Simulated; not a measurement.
# ZrF6Cs2, a composed functional: a self-consistent calculation at fixed positions

Program: an electronic-structure code (development build), plane waves with its own PAW datasets. The cell is strained, with displaced atoms. It was generated, and needn't be a real material.

## Input

Lengths are in Å, energies in eV and positions fractional. Keys for the starting density, mixing and convergence are left out.

```yaml
crystal:
  lattice:
    - [3.195837, 5.579524, 0.062071]
    - [-3.172996, 5.566336, 0.04432]
    - [0.013874, 0.048009, 5.044112]
  atoms:
    - { symbol: Zr, position: [0.983031, 0.999185, 0.022967] }
    - { symbol: F, position: [0.161646, 0.645628, 0.207158] }
    - { symbol: F, position: [0.162111, 0.185066, 0.219647] }
    - { symbol: F, position: [0.677102, 0.134054, 0.186516] }
    - { symbol: F, position: [0.849555, 0.316696, 0.798256] }
    - { symbol: F, position: [0.333015, 0.83097, 0.814436] }
    - { symbol: F, position: [0.85416, 0.845051, 0.795796] }
    - { symbol: Cs, position: [0.363525, 0.31815, 0.694257] }
    - { symbol: Cs, position: [0.691025, 0.666466, 0.31165] }
kpoints:
  mp_grid: { grid: [3, 3, 4], shift: [0.0, 0.0, 0.0] }
magnetization:
  spin_polarized: false
scf:
  occupations: { method: gaussian, width: 0.0112 }
  lower_state_search: "off"
hamiltonian:
  pseudopotentials: { kind: paw }
  xc: { exchange: { b88: 0.37, rpbe: 0.63 }, correlation: pbesol }
basis:
  ecutwfc: 420
```

## Result

- Free energy: -20476.2744 eV per cell, -2275.1416 eV per atom (its zero depends on the PAW datasets)
- Energy extrapolated to zero smearing: -20476.2744 eV per cell
- Valence electrons: 72
- k-points at the start of the run: 19
- Spin: not polarised

Electrons near each atom are the smooth valence density's integral over a sphere (radii in Å: Zr 1.40, F 0.96, Cs 1.40). The spheres may overlap, only waves up to 11 Å⁻¹ are summed, and the values aren't ionic charges.

| Atom | Electrons |
|---|---|
| Zr 1 | 10.32 |
| F 2 | 6.70 |
| F 3 | 6.68 |
| F 4 | 6.78 |
| F 5 | 6.71 |
| F 6 | 6.69 |
| F 7 | 6.74 |
| Cs 8 | 6.72 |
| Cs 9 | 6.72 |

Long-wave Fourier components of the smooth valence density, as its integral over the cell times exp(-iG·r), in electrons:

| h k l | d, Å | Re | Im |
|---|---|---|---|
| 1 1 0 | 5.572 | 8.10 | 3.49 |
| 1 0 0 | 5.539 | 11.3 | 1.43 |
| 0 1 0 | 5.520 | 10.5 | -0.77 |
| 0 0 1 | 5.043 | 16.3 | -1.34 |
| 1 1 1 | 3.775 | 14.4 | 4.61 |
| 1 0 1 | 3.756 | 7.31 | -1.02 |
| 0 1 1 | 3.732 | 8.66 | 0.77 |
| 0 1 -1 | 3.715 | 13.1 | -0.15 |
| 1 1 -1 | 3.704 | 7.56 | -1.65 |
| 1 0 -1 | 3.703 | 12.5 | 2.72 |
| 2 1 0 | 3.215 | 1.35 | 1.60 |
| 1 2 0 | 3.203 | 1.71 | 2.77 |
| 1 -1 0 | 3.184 | 1.57 | 3.00 |
| 2 2 0 | 2.786 | -16.1 | 1.53 |

This state isn't known to be the ground state.
